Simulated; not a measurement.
# Ir2Au2Na4, PBE: a self-consistent calculation at fixed positions

Program: an electronic-structure code (development build), plane waves with its own PAW datasets. The cell is a known structure type with other elements put in, at an estimated volume. It was generated, and needn't be a real material.

## Input

Lengths are in Å, energies in eV and positions fractional. Keys for the starting density, mixing and convergence are left out.

```yaml
crystal:
  lattice:
    - [4.374708, 3.565205, 0.0]
    - [4.374708, -3.565205, 0.0]
    - [0.0, 0.0, -5.507634]
  atoms:
    - { symbol: Ir, position: [0.2076, 0.7924, 0.75] }
    - { symbol: Ir, position: [0.7924, 0.2076, 0.25] }
    - { symbol: Au, position: [0.5, 0.5, 0.0] }
    - { symbol: Au, position: [0.5, 0.5, 0.5] }
    - { symbol: Na, position: [0.6614, 0.9836, 0.75] }
    - { symbol: Na, position: [0.3386, 0.0164, 0.25] }
    - { symbol: Na, position: [0.9836, 0.6614, 0.25] }
    - { symbol: Na, position: [0.0164, 0.3386, 0.75] }
kpoints:
  mp_grid: { grid: [3, 3, 3], shift: [0.5, 0.5, 0.0] }
magnetization:
  spin_polarized: false
scf:
  occupations: { method: fermi_dirac }
  lower_state_search: "off"
hamiltonian:
  pseudopotentials: { kind: paw }
  xc: pbe
basis:
  ecutwfc: 420
```

## Result

- Free energy: -56112.1976 eV per cell, -7014.0247 eV per atom (its zero depends on the PAW datasets)
- Energy extrapolated to zero smearing: -56112.0872 eV per cell
- Valence electrons: 108
- k-points at the start of the run: 8
- Spin: not polarised

Electrons near each atom are the smooth valence density's integral over a sphere (radii in Å: Ir 1.40, Au 1.40, Na 1.40). The spheres may overlap, only waves up to 11 Å⁻¹ are summed, and the values aren't ionic charges.

| Atom | Electrons |
|---|---|
| Ir 1 | 15.91 |
| Ir 2 | 15.91 |
| Au 3 | 18.01 |
| Au 4 | 18.01 |
| Na 5 | 8.33 |
| Na 6 | 8.33 |
| Na 7 | 8.33 |
| Na 8 | 8.33 |

Long-wave Fourier components of the smooth valence density, as its integral over the cell times exp(-iG·r), in electrons:

| h k l | d, Å | Re | Im |
|---|---|---|---|
| 0 1 0 | 5.527 | -17.5 | 0.00 |
| 1 0 0 | 5.527 | -17.5 | 0.00 |
| 1 1 0 | 4.375 | 37.6 | 0.00 |
| 0 1 1 | 3.901 | -12.9 | 0.00 |
| 0 1 -1 | 3.901 | 12.9 | 0.00 |
| 1 0 1 | 3.901 | 12.9 | 0.00 |
| 1 0 -1 | 3.901 | -12.9 | 0.00 |
| 1 -1 0 | 3.565 | -5.85 | 0.00 |
| 1 -1 1 | 2.993 | -13.8 | 0.00 |
| 1 -1 -1 | 2.993 | 13.8 | 0.00 |
| 0 2 0 | 2.764 | 12.6 | 0.00 |
| 2 0 0 | 2.764 | 12.6 | 0.00 |
| 0 0 2 | 2.754 | -22.3 | 0.00 |
| 1 2 0 | 2.699 | -29.6 | 0.00 |

This state isn't known to be the ground state.
